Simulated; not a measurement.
# Si4Tm2Co2, r2SCAN: a self-consistent calculation at fixed positions

Program: an electronic-structure code (development build), plane waves with its own PAW datasets. The cell is a known structure type with other elements put in, at an estimated volume. It was generated, and needn't be a real material.

## Input

Lengths are in Å, energies in eV and positions fractional. Keys for the starting density, mixing and convergence are left out.

```yaml
crystal:
  lattice:
    - [4.29882283, 0.0, 0.0]
    - [0.0, 3.8971687, 0.0]
    - [-1.68210889, 0.0, 7.76037609]
  atoms:
    - { symbol: Si, position: [0.03642, 0.25, 0.09074] }
    - { symbol: Si, position: [0.96358, 0.75, 0.90926] }
    - { symbol: Si, position: [0.66571, 0.25, 0.49133] }
    - { symbol: Si, position: [0.33429, 0.75, 0.50867] }
    - { symbol: Tm, position: [0.41301, 0.25, 0.79904] }
    - { symbol: Tm, position: [0.58699, 0.75, 0.20096] }
    - { symbol: Co, position: [0.11787, 0.25, 0.38695] }
    - { symbol: Co, position: [0.88213, 0.75, 0.61305] }
kpoints:
  mp_grid: { grid: [4, 5, 3], shift: [0.0, 0.0, 0.0] }
magnetization:
  spin_polarized: false
scf:
  occupations: { method: methfessel_paxton, width: 0.2488 }
  lower_state_search: standard
hamiltonian:
  pseudopotentials: { kind: paw }
  xc: r2scan
basis:
  ecutwfc: 500
```

## Result

- Free energy: -38668.4662 eV per cell, -4833.5583 eV per atom (its zero depends on the PAW datasets)
- Energy extrapolated to zero smearing: -38668.4371 eV per cell
- Valence electrons: 96
- k-points at the start of the run: 21
- Spin: not polarised

Electrons near each atom are the smooth valence density's integral over a sphere (radii in Å: Si 1.40, Tm 1.40, Co 1.39). The spheres may overlap, only waves up to 11 Å⁻¹ are summed, and the values aren't ionic charges.

| Atom | Electrons |
|---|---|
| Si 1 | 3.57 |
| Si 2 | 3.57 |
| Si 3 | 3.93 |
| Si 4 | 3.93 |
| Tm 5 | 20.94 |
| Tm 6 | 20.94 |
| Co 7 | 17.25 |
| Co 8 | 17.25 |

Long-wave Fourier components of the smooth valence density, as its integral over the cell times exp(-iG·r), in electrons:

| h k l | d, Å | Re | Im |
|---|---|---|---|
| 0 0 1 | 7.760 | -12.6 | 0.00 |
| 1 0 0 | 4.201 | -8.19 | 0.00 |
| 1 0 -1 | 4.074 | -25.3 | 0.00 |
| 0 0 2 | 3.880 | -19.7 | 0.00 |
| 0 1 1 | 3.483 | 12.9 | 0.00 |
| 0 1 -1 | 3.483 | -12.9 | 0.00 |
| 1 0 1 | 3.405 | -15.2 | 0.00 |
| 1 0 -2 | 3.209 | -1.10 | 0.00 |
| 1 1 0 | 2.857 | -31.4 | 0.00 |
| 1 -1 0 | 2.857 | 31.4 | 0.00 |
| 1 1 -1 | 2.816 | 43.3 | 0.00 |
| 1 -1 -1 | 2.816 | -43.3 | 0.00 |
| 0 1 2 | 2.750 | 39.8 | 0.00 |
| 0 1 -2 | 2.750 | -39.8 | 0.00 |

This state isn't known to be the ground state.
